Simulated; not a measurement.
# N2C8Br4Au2, RPBE: a self-consistent calculation at fixed positions

Program: an electronic-structure code (development build), plane waves with its own PAW datasets. The cell is a known structure type with other elements put in, then strained and with its atoms displaced. It was generated, and needn't be a real material.

## Input

Lengths are in Å, energies in eV and positions fractional. Keys for the starting density, mixing and convergence are left out.

```yaml
crystal:
  lattice:
    - [0.000599, 6.941861, 0.015174]
    - [7.134461, -3.470315, 0.008874]
    - [-2.13091, 3.452687, -8.274277]
  atoms:
    - { symbol: "N", position: [0.873987, 0.856169, 0.110799] }
    - { symbol: "N", position: [0.136225, 0.129962, 0.879367] }
    - { symbol: C, position: [0.850647, 0.004114, 0.303397] }
    - { symbol: C, position: [0.141926, 0.002244, 0.704883] }
    - { symbol: C, position: [0.761763, 0.648253, 0.134483] }
    - { symbol: C, position: [0.243243, 0.342876, 0.861441] }
    - { symbol: C, position: [0.746753, 0.899739, 0.026413] }
    - { symbol: C, position: [0.864155, 0.104194, 0.975286] }
    - { symbol: C, position: [0.243541, 0.098209, 0.972097] }
    - { symbol: C, position: [0.141346, 0.917488, 0.020169] }
    - { symbol: Br, position: [0.147757, 0.627208, 0.325969] }
    - { symbol: Br, position: [0.854046, 0.369893, 0.666216] }
    - { symbol: Au, position: [0.24476, 0.498961, 0.506972] }
    - { symbol: Au, position: [0.752352, 0.49194, 0.494162] }
    - { symbol: Br, position: [0.439135, 0.229051, 0.337743] }
    - { symbol: Br, position: [0.533754, 0.752652, 0.663345] }
kpoints:
  mp_grid: { grid: [3, 3, 2], shift: [0.0, 0.5, 0.5] }
magnetization:
  spin_polarized: false
scf:
  occupations: { method: fermi_dirac }
  lower_state_search: "off"
hamiltonian:
  pseudopotentials: { kind: paw }
  xc: rpbe
basis:
  ecutwfc: 420
```

## Result

- Free energy: -40238.3279 eV per cell, -2514.8955 eV per atom (its zero depends on the PAW datasets)
- Energy extrapolated to zero smearing: -40237.9940 eV per cell
- Valence electrons: 108
- k-points at the start of the run: 9
- Spin: not polarised

Electrons near each atom are the smooth valence density's integral over a sphere (radii in Å: N 1.02, C 1.06, Br 1.40, Au 1.40). The spheres may overlap, only waves up to 11 Å⁻¹ are summed, and the values aren't ionic charges.

| Atom | Electrons |
|---|---|
| N 1 | 5.09 |
| N 2 | 5.30 |
| C 3 | 3.05 |
| C 4 | 3.28 |
| C 5 | 3.27 |
| C 6 | 3.25 |
| C 7 | 3.61 |
| C 8 | 3.45 |
| C 9 | 4.06 |
| C 10 | 3.76 |
| Br 11 | 6.02 |
| Br 12 | 6.07 |
| Au 13 | 17.72 |
| Au 14 | 17.69 |
| Br 15 | 5.96 |
| Br 16 | 5.99 |

Long-wave Fourier components of the smooth valence density, as the integral over the cell of the density times exp(-iG·r), in electrons:

| h k l | d, Å | Re | Im |
|---|---|---|---|
| 0 0 1 | 8.277 | -23.7 | 0.46 |
| 0 1 0 | 6.905 | -21.0 | -1.36 |
| 0 1 -1 | 6.112 | 40.1 | 1.11 |
| 1 0 0 | 6.043 | 11.6 | -1.18 |
| 1 -1 1 | 6.030 | 11.0 | -0.26 |
| 1 -1 0 | 5.612 | 12.4 | -0.32 |
| 1 0 1 | 5.596 | 14.6 | 0.04 |
| 0 1 1 | 4.748 | 50.0 | 1.12 |
| 1 0 -1 | 4.384 | 2.45 | 0.07 |
| 1 -1 2 | 4.367 | 6.59 | 0.33 |
| 0 0 2 | 4.138 | 27.0 | 0.01 |
| 0 1 -2 | 4.024 | -34.4 | -2.26 |
| 1 1 0 | 3.923 | -1.52 | -1.14 |
| 1 -2 1 | 3.922 | -1.78 | 0.21 |

This state isn't known to be the ground state.
